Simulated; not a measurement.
# TlRb2F6Bi, PBE: a self-consistent calculation at fixed positions

Program: an electronic-structure code (development build), plane waves with its own PAW datasets. The cell is a known structure type with other elements put in, at an estimated volume. It was generated, and needn't be a real material.

## Input

Lengths are in Å, energies in eV and positions fractional. Keys for the starting density, mixing and convergence are left out.

```yaml
crystal:
  lattice:
    - [0.0, 4.953975, 4.953975]
    - [4.953975, 0.0, 4.953975]
    - [4.953975, 4.953975, 0.0]
  atoms:
    - { symbol: Tl, position: [0.5, 0.5, 0.5] }
    - { symbol: Rb, position: [0.25, 0.25, 0.25] }
    - { symbol: Rb, position: [0.75, 0.75, 0.75] }
    - { symbol: F, position: [0.77, 0.23, 0.23] }
    - { symbol: F, position: [0.23, 0.77, 0.23] }
    - { symbol: F, position: [0.23, 0.77, 0.77] }
    - { symbol: F, position: [0.77, 0.23, 0.77] }
    - { symbol: F, position: [0.23, 0.23, 0.77] }
    - { symbol: F, position: [0.77, 0.77, 0.23] }
    - { symbol: Bi, position: [0.0, 0.0, 0.0] }
kpoints:
  mp_grid: { grid: [3, 3, 3], shift: [0.0, 0.0, 0.0] }
magnetization:
  spin_polarized: false
scf:
  occupations: { method: cold, width: 0.2581 }
  lower_state_search: "off"
hamiltonian:
  pseudopotentials: { kind: paw }
  xc: pbe
basis:
  ecutwfc: 420
```

## Result

- Free energy: -35232.9244 eV per cell, -3523.2924 eV per atom (its zero depends on the PAW datasets)
- Energy extrapolated to zero smearing: -35232.9244 eV per cell
- Valence electrons: 88
- k-points at the start of the run: 4
- Spin: not polarised

Electrons near each atom are the smooth valence density's integral over a sphere (radii in Å: Tl 1.40, Rb 1.40, F 0.96, Bi 1.40). The spheres may overlap, only waves up to 11 Å⁻¹ are summed, and the values aren't ionic charges.

| Atom | Electrons |
|---|---|
| Tl 1 | 11.14 |
| Rb 2 | 7.41 |
| Rb 3 | 7.41 |
| F 4 | 6.66 |
| F 5 | 6.66 |
| F 6 | 6.66 |
| F 7 | 6.66 |
| F 8 | 6.66 |
| F 9 | 6.66 |
| Bi 10 | 12.60 |

Long-wave Fourier components of the smooth valence density, as its integral over the cell times exp(-iG·r), in electrons:

| h k l | d, Å | Re | Im |
|---|---|---|---|
| 0 0 1 | 5.720 | 6.36 | 0.00 |
| 0 1 0 | 5.720 | 6.36 | 0.00 |
| 1 0 0 | 5.720 | 6.36 | 0.00 |
| 1 1 1 | 5.720 | 6.36 | 0.00 |
| 0 1 1 | 4.954 | 21.9 | 0.00 |
| 1 0 1 | 4.954 | 21.9 | 0.00 |
| 1 1 0 | 4.954 | 21.9 | 0.00 |
| 0 1 -1 | 3.503 | 15.7 | 0.00 |
| 1 0 -1 | 3.503 | 15.7 | 0.00 |
| 1 1 2 | 3.503 | 15.7 | 0.00 |
| 1 2 1 | 3.503 | 15.7 | 0.00 |
| 1 -1 0 | 3.503 | 15.7 | 0.00 |
| 2 1 1 | 3.503 | 15.7 | 0.00 |
| 1 2 2 | 2.987 | -0.42 | 0.00 |

This state isn't known to be the ground state.
